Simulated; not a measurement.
# Ag4Ta2Se8K2, r2SCAN: a self-consistent calculation at fixed positions

Program: an electronic-structure code (development build), plane waves with its own PAW datasets. The cell is a slab in vacuum. It was generated, and needn't be a real material.

## Input

Lengths are in Å, energies in eV and positions fractional. Keys for the starting density, mixing and convergence are left out.

```yaml
crystal:
  lattice:
    - [9.556093, 0.0, 0.0]
    - [1.654308, -9.568242, 0.0]
    - [0.0, 0.0, 14.638135]
  atoms:
    - { symbol: Ag, position: [0.027269, 0.310998, 0.246641] }
    - { symbol: Ag, position: [0.432838, 0.845116, 0.16167] }
    - { symbol: Ta, position: [0.850607, 0.245875, 0.094687] }
    - { symbol: Ta, position: [0.253715, 0.774746, 0.008311] }
    - { symbol: Se, position: [0.906711, 0.475299, 0.135662] }
    - { symbol: Se, position: [0.373818, 0.611711, 0.117526] }
    - { symbol: K, position: [0.036154, 0.721592, 0.247121] }
    - { symbol: K, position: [0.578185, 0.468301, 0.293275] }
    - { symbol: Se, position: [0.969063, 0.08339, 0.195972] }
    - { symbol: Se, position: [0.298847, 0.009896, 0.04336] }
    - { symbol: Ag, position: [0.041836, 0.02171, 0.048043] }
    - { symbol: Ag, position: [0.717438, 0.062181, 0.201352] }
    - { symbol: Se, position: [0.267548, 0.295476, 0.247483] }
    - { symbol: Se, position: [0.0065, 0.78612, 0.015799] }
    - { symbol: Se, position: [0.596512, 0.253237, 0.088837] }
    - { symbol: Se, position: [0.665439, 0.841172, 0.143851] }
kpoints:
  mp_grid: { grid: [2, 2, 1], shift: [0.5, 0.5, 0.0] }
magnetization:
  spin_polarized: false
scf:
  occupations: { method: methfessel_paxton, width: 0.0644 }
  lower_state_search: "off"
hamiltonian:
  pseudopotentials: { kind: paw }
  xc: r2scan
basis:
  ecutwfc: 500
```

## Result

- Free energy: -97213.2168 eV per cell, -6075.8260 eV per atom (its zero depends on the PAW datasets)
- Energy extrapolated to zero smearing: -97213.2178 eV per cell
- Valence electrons: 248
- k-points at the start of the run: 2
- Spin: not polarised

Electrons near each atom are the smooth valence density's integral over a sphere (radii in Å: Ag 1.40, Ta 1.40, Se 1.40, K 1.40). The spheres may overlap, only waves up to 11 Å⁻¹ are summed, and the values aren't ionic charges.

| Atom | Electrons |
|---|---|
| Ag 1 | 18.35 |
| Ag 2 | 18.32 |
| Ta 3 | 11.32 |
| Ta 4 | 11.23 |
| Se 5 | 15.13 |
| Se 6 | 15.11 |
| K 7 | 7.79 |
| K 8 | 7.78 |
| Se 9 | 15.52 |
| Se 10 | 15.15 |
| Ag 11 | 18.45 |
| Ag 12 | 18.21 |
| Se 13 | 14.98 |
| Se 14 | 15.21 |
| Se 15 | 15.05 |
| Se 16 | 15.19 |

Long-wave Fourier components of the smooth valence density, as its integral over the cell times exp(-iG·r), in electrons:

| h k l | d, Å | Re | Im |
|---|---|---|---|
| 0 0 1 | 14.638 | 136 | -162 |
| 0 1 0 | 9.568 | 39.7 | -8.57 |
| 1 0 0 | 9.416 | 28.2 | -5.80 |
| 0 1 1 | 8.009 | 15.1 | 3.48 |
| 0 1 -1 | 8.009 | 63.9 | 31.0 |
| 1 0 1 | 7.919 | 25.0 | -20.7 |
| 1 0 -1 | 7.919 | 5.26 | 3.90 |
| 1 1 0 | 7.368 | 31.2 | -19.1 |
| 0 0 2 | 7.319 | -21.3 | -123 |
| 1 1 1 | 6.582 | 21.7 | -14.5 |
| 1 1 -1 | 6.582 | 49.5 | -10.5 |
| 1 -1 0 | 6.204 | -15.9 | 24.4 |
| 0 1 2 | 5.813 | 23.8 | 9.04 |
| 0 1 -2 | 5.813 | 18.2 | 66.0 |

This state isn't known to be the ground state.
